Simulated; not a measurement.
# Er2Te6Fe2, r2SCAN: a self-consistent calculation at fixed positions

Program: an electronic-structure code (development build), plane waves with its own PAW datasets. The cell is a known structure type with other elements put in, at an estimated volume. It was generated, and needn't be a real material.

## Input

Lengths are in Å, energies in eV and positions fractional. Keys for the starting density, mixing and convergence are left out.

```yaml
crystal:
  lattice:
    - [7.51359192, 0.0, 0.0]
    - [0.0, 3.67716597, 0.0]
    - [-3.31798022, 0.0, 9.54941331]
  atoms:
    - { symbol: Er, position: [0.3339, 0.3443, 0.30055] }
    - { symbol: Er, position: [0.6661, 0.8443, 0.69945] }
    - { symbol: Te, position: [0.9392, 0.362, 0.1864] }
    - { symbol: Te, position: [0.0608, 0.862, 0.8136] }
    - { symbol: Te, position: [0.4835, 0.863, 0.1588] }
    - { symbol: Te, position: [0.5165, 0.363, 0.8412] }
    - { symbol: Te, position: [0.7177, 0.367, 0.497] }
    - { symbol: Te, position: [0.2823, 0.867, 0.503] }
    - { symbol: Fe, position: [0.1151, 0.863, 0.0891] }
    - { symbol: Fe, position: [0.8849, 0.363, 0.9109] }
kpoints:
  mp_grid: { grid: [3, 5, 2], shift: [0.0, 0.0, 0.5] }
magnetization:
  spin_polarized: true
scf:
  occupations: { method: fermi_dirac, width: 0.0201 }
hamiltonian:
  pseudopotentials: { kind: paw }
  xc: r2scan
basis:
  ecutwfc: 500
```

## Result

- Free energy: -75143.8508 eV per cell, -7514.3851 eV per atom (its zero depends on the PAW datasets)
- Energy extrapolated to zero smearing: -75143.8495 eV per cell
- Valence electrons: 172
- k-points at the start of the run: 9
- Spin: collinear
- Total spin moment of the cell: about 12.8 μB

Electrons near each atom are the smooth valence density's integral over a sphere (radii in Å: Er 1.40, Te 1.40, Fe 1.40). The spheres may overlap, only waves up to 11 Å⁻¹ are summed, and the values aren't ionic charges. The spin moments are the program's own, from other spheres that don't overlap.

| Atom | Electrons | Spin moment, μB |
|---|---|---|
| Er 1 | 20.18 | 3.02 |
| Er 2 | 20.18 | 3.02 |
| Te 3 | 14.24 | 0.03 |
| Te 4 | 14.24 | 0.03 |
| Te 5 | 14.25 | 0.03 |
| Te 6 | 14.25 | 0.03 |
| Te 7 | 14.21 | 0.00 |
| Te 8 | 14.21 | 0.00 |
| Fe 9 | 15.53 | 3.06 |
| Fe 10 | 15.53 | 3.06 |

Long-wave Fourier components of the smooth valence density, as its integral over the cell times exp(-iG·r), in electrons:

| h k l | d, Å | Re | Im |
|---|---|---|---|
| 0 0 1 | 9.549 | 10.9 | 0.00 |
| 1 0 0 | 7.097 | -5.54 | 0.00 |
| 1 0 -1 | 6.879 | 60.9 | 0.00 |
| 1 0 1 | 4.969 | -8.88 | 0.00 |
| 0 0 2 | 4.775 | -19.7 | 0.00 |
| 1 0 -2 | 4.749 | 7.01 | 0.00 |
| 2 0 -1 | 3.753 | 14.7 | 0.00 |
| 2 0 0 | 3.549 | 4.21 | 0.00 |
| 1 0 2 | 3.469 | 15.9 | 0.00 |
| 2 0 -2 | 3.439 | -1.31 | 0.00 |
| 0 1 1 | 3.432 | -16.4 | 9.37 |
| 0 1 -1 | 3.432 | 16.4 | -9.37 |
| 1 0 -3 | 3.343 | -5.66 | 0.00 |
| 1 1 0 | 3.265 | 12.2 | -15.2 |

This state isn't known to be the ground state. An open f shell has many self-consistent states, and a run often ends in a higher one.
